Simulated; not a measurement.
# SrRhO3, a composed functional: a self-consistent calculation at fixed positions

Program: an electronic-structure code (development build), plane waves with its own PAW datasets. The cell is a known structure type with other elements put in, at an estimated volume. It was generated, and needn't be a real material.

## Input

Lengths are in Å, energies in eV and positions fractional. Keys for the starting density, mixing and convergence are left out.

```yaml
crystal:
  lattice:
    - [3.824995, 0.0, 0.0]
    - [0.0, 3.824995, 0.0]
    - [0.0, 0.0, 3.824995]
  atoms:
    - { symbol: Sr, position: [0.0, 0.0, 0.0] }
    - { symbol: Rh, position: [0.5, 0.5, 0.5] }
    - { symbol: O, position: [0.5, 0.5, 0.0] }
    - { symbol: O, position: [0.0, 0.5, 0.5] }
    - { symbol: O, position: [0.5, 0.0, 0.5] }
kpoints:
  mp_grid: { grid: [5, 5, 5], shift: [0.5, 0.5, 0.5] }
magnetization:
  spin_polarized: false
scf:
  occupations: { method: fermi_dirac }
  lower_state_search: "off"
hamiltonian:
  pseudopotentials: { kind: paw }
  xc: { exchange: b88, correlation: vwn5 }
basis:
  ecutwfc: 420
```

## Result

- Free energy: -11800.8554 eV per cell, -2360.1711 eV per atom (its zero depends on the PAW datasets)
- Energy extrapolated to zero smearing: -11800.7920 eV per cell
- Valence electrons: 45
- k-points at the start of the run: 10
- Spin: not polarised

Electrons near each atom are the smooth valence density's integral over a sphere (radii in Å: Sr 1.40, Rh 1.40, O 0.95). The spheres may overlap, only waves up to 11 Å⁻¹ are summed, and the values aren't ionic charges.

| Atom | Electrons |
|---|---|
| Sr 1 | 8.11 |
| Rh 2 | 17.43 |
| O 3 | 5.83 |
| O 4 | 5.83 |
| O 5 | 5.83 |

Long-wave Fourier components of the smooth valence density, as the integral over the cell of the density times exp(-iG·r), in electrons:

| h k l | d, Å | Re | Im |
|---|---|---|---|
| 0 0 1 | 3.825 | -11.5 | 0.00 |
| 0 1 0 | 3.825 | -11.5 | 0.00 |
| 1 0 0 | 3.825 | -11.5 | 0.00 |
| 0 1 1 | 2.705 | 9.44 | 0.00 |
| 0 1 -1 | 2.705 | 9.44 | 0.00 |
| 1 0 1 | 2.705 | 9.44 | 0.00 |
| 1 0 -1 | 2.705 | 9.44 | 0.00 |
| 1 1 0 | 2.705 | 9.44 | 0.00 |
| 1 -1 0 | 2.705 | 9.44 | 0.00 |
| 1 1 1 | 2.208 | 5.64 | 0.00 |
| 1 1 -1 | 2.208 | 5.64 | 0.00 |
| 1 -1 1 | 2.208 | 5.64 | 0.00 |
| 1 -1 -1 | 2.208 | 5.64 | 0.00 |
| 0 0 2 | 1.913 | 16.8 | 0.00 |

This state isn't known to be the ground state.
